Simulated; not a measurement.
# Cs6O6, a composed functional: a self-consistent calculation at fixed positions

Program: an electronic-structure code (development build), plane waves with its own PAW datasets. The cell is a slab in vacuum. It was generated, and needn't be a real material.

## Input

Lengths are in Å, energies in eV and positions fractional. Keys for the starting density, mixing and convergence are left out.

```yaml
crystal:
  lattice:
    - [5.458169, 0.0, 0.0]
    - [1.725337, -4.044828, 0.0]
    - [0.0, 0.0, 22.704979]
  atoms:
    - { symbol: Cs, position: [0.276144, 0.850088, 0.062835] }
    - { symbol: Cs, position: [0.440249, 0.287868, 0.281291] }
    - { symbol: Cs, position: [0.62294, 0.68711, 0.504567] }
    - { symbol: Cs, position: [0.868946, 0.572336, 0.167624] }
    - { symbol: Cs, position: [0.04189, 0.973595, 0.386666] }
    - { symbol: Cs, position: [0.197892, 0.398044, 0.615531] }
    - { symbol: O, position: [0.669163, 0.174122, 0.084541] }
    - { symbol: O, position: [0.843122, 0.564859, 0.302922] }
    - { symbol: O, position: [0.9813, 0.006585, 0.527348] }
    - { symbol: O, position: [0.479793, 0.259717, 0.134667] }
    - { symbol: O, position: [0.622084, 0.692353, 0.360818] }
    - { symbol: O, position: [0.787289, 0.097389, 0.583912] }
kpoints:
  mp_grid: { grid: [4, 5, 1], shift: [0.5, 0.0, 0.0] }
magnetization:
  spin_polarized: false
scf:
  occupations: { method: fermi_dirac }
  lower_state_search: "off"
hamiltonian:
  pseudopotentials: { kind: paw }
  xc:
    exchange: { pbe: { weight: 1.0, kappa: 1.159, mu: 0.1614 } }
    correlation: lyp
basis:
  ecutwfc: 420
```

## Result

- Free energy: -37057.4480 eV per cell, -3088.1207 eV per atom (its zero depends on the PAW datasets)
- Energy extrapolated to zero smearing: -37057.4376 eV per cell
- Valence electrons: 90
- k-points at the start of the run: 10
- Spin: not polarised

Electrons near each atom are the smooth valence density's integral over a sphere (radii in Å: Cs 1.40, O 0.95). The spheres may overlap, only waves up to 11 Å⁻¹ are summed, and the values aren't ionic charges.

| Atom | Electrons |
|---|---|
| Cs 1 | 6.70 |
| Cs 2 | 6.71 |
| Cs 3 | 6.72 |
| Cs 4 | 6.70 |
| Cs 5 | 6.70 |
| Cs 6 | 6.68 |
| O 7 | 5.59 |
| O 8 | 5.43 |
| O 9 | 5.49 |
| O 10 | 5.61 |
| O 11 | 5.43 |
| O 12 | 5.48 |

Long-wave Fourier components of the smooth valence density, as its integral over the cell times exp(-iG·r), in electrons:

| h k l | d, Å | Re | Im |
|---|---|---|---|
| 0 0 1 | 22.705 | -19.0 | -33.1 |
| 0 0 2 | 11.352 | 9.47 | -19.1 |
| 0 0 3 | 7.568 | 0.37 | -0.25 |
| 0 0 4 | 5.676 | -15.6 | -25.4 |
| 1 0 0 | 5.021 | -1.45 | 12.3 |
| 1 0 1 | 4.902 | -1.98 | -0.18 |
| 1 0 -1 | 4.902 | -18.6 | -14.1 |
| 1 0 2 | 4.592 | 1.32 | 2.32 |
| 1 0 -2 | 4.592 | 3.95 | -1.51 |
| 0 0 5 | 4.541 | -9.06 | 11.5 |
| 1 0 3 | 4.184 | -2.64 | 0.32 |
| 1 0 -3 | 4.184 | 2.15 | -13.0 |
| 0 1 0 | 4.045 | 1.37 | -2.45 |
| 1 1 0 | 4.011 | 2.55 | 3.18 |

This state isn't known to be the ground state.
